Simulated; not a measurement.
# P2Cu2Th, PBE: a self-consistent calculation at fixed positions

Program: an electronic-structure code (development build), plane waves with its own PAW datasets. The cell is a crystal's, with a point defect. It was generated, and needn't be a real material.

## Input

Lengths are in Å, energies in eV and positions fractional. Keys for the starting density, mixing and convergence are left out.

```yaml
crystal:
  lattice:
    - [1.931495, 3.363611, 0.05176]
    - [-2.082618, 3.450862, 0.099116]
    - [-0.076053, 0.139897, 6.506609]
  atoms:
    - { symbol: P, position: [0.36239, 0.307515, 0.283262] }
    - { symbol: Cu, position: [0.74273, 0.64606, 0.72616] }
    - { symbol: P, position: [0.291613, 0.284565, 0.660126] }
    - { symbol: Cu, position: [0.715473, 0.698476, 0.350323] }
    - { symbol: Th, position: [0.973439, 0.048164, 0.970738] }
kpoints:
  mp_grid: { grid: [5, 5, 3], shift: [0.5, 0.0, 0.5] }
magnetization:
  spin_polarized: false
scf:
  occupations: { method: fermi_dirac }
  lower_state_search: "off"
hamiltonian:
  pseudopotentials: { kind: paw }
  xc: pbe
basis:
  ecutwfc: 420
```

## Result

- Free energy: -27996.1555 eV per cell, -5599.2311 eV per atom (its zero depends on the PAW datasets)
- Energy extrapolated to zero smearing: -27996.1307 eV per cell
- Valence electrons: 60
- k-points at the start of the run: 38
- Spin: not polarised

Electrons near each atom are the smooth valence density's integral over a sphere (radii in Å: P 1.39, Cu 1.40, Th 1.40). The spheres may overlap, only waves up to 11 Å⁻¹ are summed, and the values aren't ionic charges.

| Atom | Electrons |
|---|---|
| P 1 | 4.81 |
| Cu 2 | 19.36 |
| P 3 | 5.11 |
| Cu 4 | 18.80 |
| Th 5 | 8.68 |

Long-wave Fourier components of the smooth valence density, as its integral over the cell times exp(-iG·r), in electrons:

| h k l | d, Å | Re | Im |
|---|---|---|---|
| 0 0 1 | 6.501 | -7.09 | 4.35 |
| 0 1 0 | 3.522 | -10.9 | 20.9 |
| 1 1 0 | 3.402 | -23.2 | -15.4 |
| 1 0 0 | 3.392 | -1.27 | 27.2 |
| 0 0 2 | 3.250 | -17.8 | 10.5 |
| 0 1 1 | 3.152 | 8.19 | -14.0 |
| 1 1 1 | 3.069 | 18.2 | 3.78 |
| 0 1 -1 | 3.044 | 8.20 | -5.68 |
| 1 0 1 | 3.010 | 3.22 | -5.32 |
| 1 0 -1 | 3.004 | 8.88 | -12.1 |
| 1 1 -1 | 2.963 | 9.30 | 5.26 |
| 0 1 2 | 2.440 | 2.28 | -13.7 |
| 1 1 2 | 2.402 | 19.8 | 2.44 |
| 1 0 2 | 2.350 | -4.91 | -16.4 |

This state isn't known to be the ground state.
